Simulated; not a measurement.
# W2Rb2Se6Zn2, a composed functional: a self-consistent calculation at fixed positions

Program: an electronic-structure code (development build), plane waves with its own PAW datasets. The cell is a known structure type with other elements put in, at an estimated volume. It was generated, and needn't be a real material.

## Input

Lengths are in Å, energies in eV and positions fractional. Keys for the starting density, mixing and convergence are left out.

```yaml
crystal:
  lattice:
    - [4.007741, 0.0, 0.0]
    - [2.003871, -7.698882, 0.0]
    - [0.0, 0.0, -10.570289]
  atoms:
    - { symbol: W, position: [0.0, 0.0, 0.0] }
    - { symbol: W, position: [0.0, 0.0, 0.5] }
    - { symbol: Rb, position: [0.74114, 0.51772, 0.75] }
    - { symbol: Rb, position: [0.25886, 0.48228, 0.25] }
    - { symbol: Se, position: [0.38191, 0.23618, 0.94343] }
    - { symbol: Se, position: [0.61809, 0.76382, 0.44343] }
    - { symbol: Se, position: [0.61809, 0.76382, 0.05657] }
    - { symbol: Se, position: [0.38191, 0.23618, 0.55657] }
    - { symbol: Se, position: [0.05438, 0.89124, 0.75] }
    - { symbol: Se, position: [0.94562, 0.10876, 0.25] }
    - { symbol: Zn, position: [0.4595, 0.081, 0.75] }
    - { symbol: Zn, position: [0.5405, 0.919, 0.25] }
kpoints:
  mp_grid: { grid: [5, 3, 2], shift: [0.0, 0.5, 0.5] }
magnetization:
  spin_polarized: false
scf:
  occupations: { method: fermi_dirac, width: 0.0156 }
  lower_state_search: "off"
hamiltonian:
  pseudopotentials: { kind: paw }
  xc:
    exchange: { pbe: { weight: 1.0, kappa: 0.826, mu: 0.1125 } }
    correlation: lda
basis:
  ecutwfc: 420
```

## Result

- Free energy: -66423.7696 eV per cell, -5535.3141 eV per atom (its zero depends on the PAW datasets)
- Energy extrapolated to zero smearing: -66423.7595 eV per cell
- Valence electrons: 166
- k-points at the start of the run: 8
- Spin: not polarised

Electrons near each atom are the smooth valence density's integral over a sphere (radii in Å: W 1.40, Rb 1.40, Se 1.40, Zn 1.40). The spheres may overlap, only waves up to 11 Å⁻¹ are summed, and the values aren't ionic charges.

| Atom | Electrons |
|---|---|
| W 1 | 12.03 |
| W 2 | 12.03 |
| Rb 3 | 7.46 |
| Rb 4 | 7.46 |
| Se 5 | 15.05 |
| Se 6 | 15.05 |
| Se 7 | 15.05 |
| Se 8 | 15.05 |
| Se 9 | 15.11 |
| Se 10 | 15.11 |
| Zn 11 | 11.45 |
| Zn 12 | 11.45 |

Long-wave Fourier components of the smooth valence density, as its integral over the cell times exp(-iG·r), in electrons:

| h k l | d, Å | Re | Im |
|---|---|---|---|
| 0 1 0 | 7.699 | 57.7 | 0.00 |
| 0 1 1 | 6.223 | 10.8 | 0.00 |
| 0 1 -1 | 6.223 | -10.8 | 0.00 |
| 0 0 2 | 5.285 | 2.50 | 0.00 |
| 0 1 2 | 4.357 | -2.47 | 0.00 |
| 0 1 -2 | 4.357 | -2.47 | 0.00 |
| 1 0 0 | 3.878 | -13.8 | 0.00 |
| 1 1 0 | 3.878 | -13.8 | 0.00 |
| 0 2 0 | 3.849 | -5.69 | 0.00 |
| 1 0 1 | 3.641 | 14.1 | 0.00 |
| 1 0 -1 | 3.641 | -14.1 | 0.00 |
| 1 1 1 | 3.641 | -14.1 | 0.00 |
| 1 1 -1 | 3.641 | 14.1 | 0.00 |
| 0 2 1 | 3.617 | -2.94 | 0.00 |

This state isn't known to be the ground state.
